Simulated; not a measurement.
# GeI2, a composed functional: a self-consistent calculation at fixed positions

Program: an electronic-structure code (development build), plane waves with its own PAW datasets. The cell is strained, with displaced atoms. It was generated, and needn't be a real material.

## Input

Lengths are in Å, energies in eV and positions fractional. Keys for the starting density, mixing and convergence are left out.

```yaml
crystal:
  lattice:
    - [2.08849, 3.733205, 0.038701]
    - [-2.061809, 3.717801, -0.026738]
    - [0.107586, 0.011355, 6.938398]
  atoms:
    - { symbol: Ge, position: [0.992416, 0.962052, 0.035595] }
    - { symbol: I, position: [0.285824, 0.332122, 0.237142] }
    - { symbol: I, position: [0.659908, 0.628808, 0.796293] }
kpoints:
  mp_grid: { grid: [5, 5, 3], shift: [0.5, 0.5, 0.5] }
magnetization:
  spin_polarized: false
scf:
  occupations: { method: fermi_dirac }
  lower_state_search: "off"
hamiltonian:
  pseudopotentials: { kind: paw }
  xc:
    exchange: { pbe: { weight: 1.0, kappa: 1.082, mu: 0.1412 } }
    correlation: { pbe: { weight: 1.0, beta: 0.0527 } }
basis:
  ecutwfc: 420
```

## Result

- Free energy: -19158.4147 eV per cell, -6386.1382 eV per atom (its zero depends on the PAW datasets)
- Energy extrapolated to zero smearing: -19158.4147 eV per cell
- Valence electrons: 48
- k-points at the start of the run: 38
- Spin: not polarised

Electrons near each atom are the smooth valence density's integral over a sphere (radii in Å: Ge 1.40, I 1.40). The spheres may overlap, only waves up to 11 Å⁻¹ are summed, and the values aren't ionic charges.

| Atom | Electrons |
|---|---|
| Ge 1 | 12.66 |
| I 2 | 15.12 |
| I 3 | 15.07 |

Long-wave Fourier components of the smooth valence density, as its integral over the cell times exp(-iG·r), in electrons:

| h k l | d, Å | Re | Im |
|---|---|---|---|
| 0 0 1 | 6.936 | 18.0 | -3.36 |
| 1 1 0 | 3.725 | -1.41 | -0.51 |
| 1 0 0 | 3.636 | 1.63 | -1.01 |
| 0 1 0 | 3.614 | -3.57 | 0.76 |
| 0 0 2 | 3.468 | -11.3 | -0.07 |
| 1 1 1 | 3.286 | 26.1 | 3.68 |
| 1 1 -1 | 3.278 | -10.0 | -3.02 |
| 1 0 1 | 3.259 | -11.2 | -3.13 |
| 0 1 -1 | 3.239 | 23.2 | 7.71 |
| 1 0 -1 | 3.183 | 26.6 | 7.50 |
| 0 1 1 | 3.171 | -9.16 | -0.18 |
| 1 0 2 | 2.546 | 8.38 | -3.39 |
| 1 1 2 | 2.542 | 22.2 | -0.28 |
| 0 1 -2 | 2.535 | 20.5 | 10.3 |

This state isn't known to be the ground state.
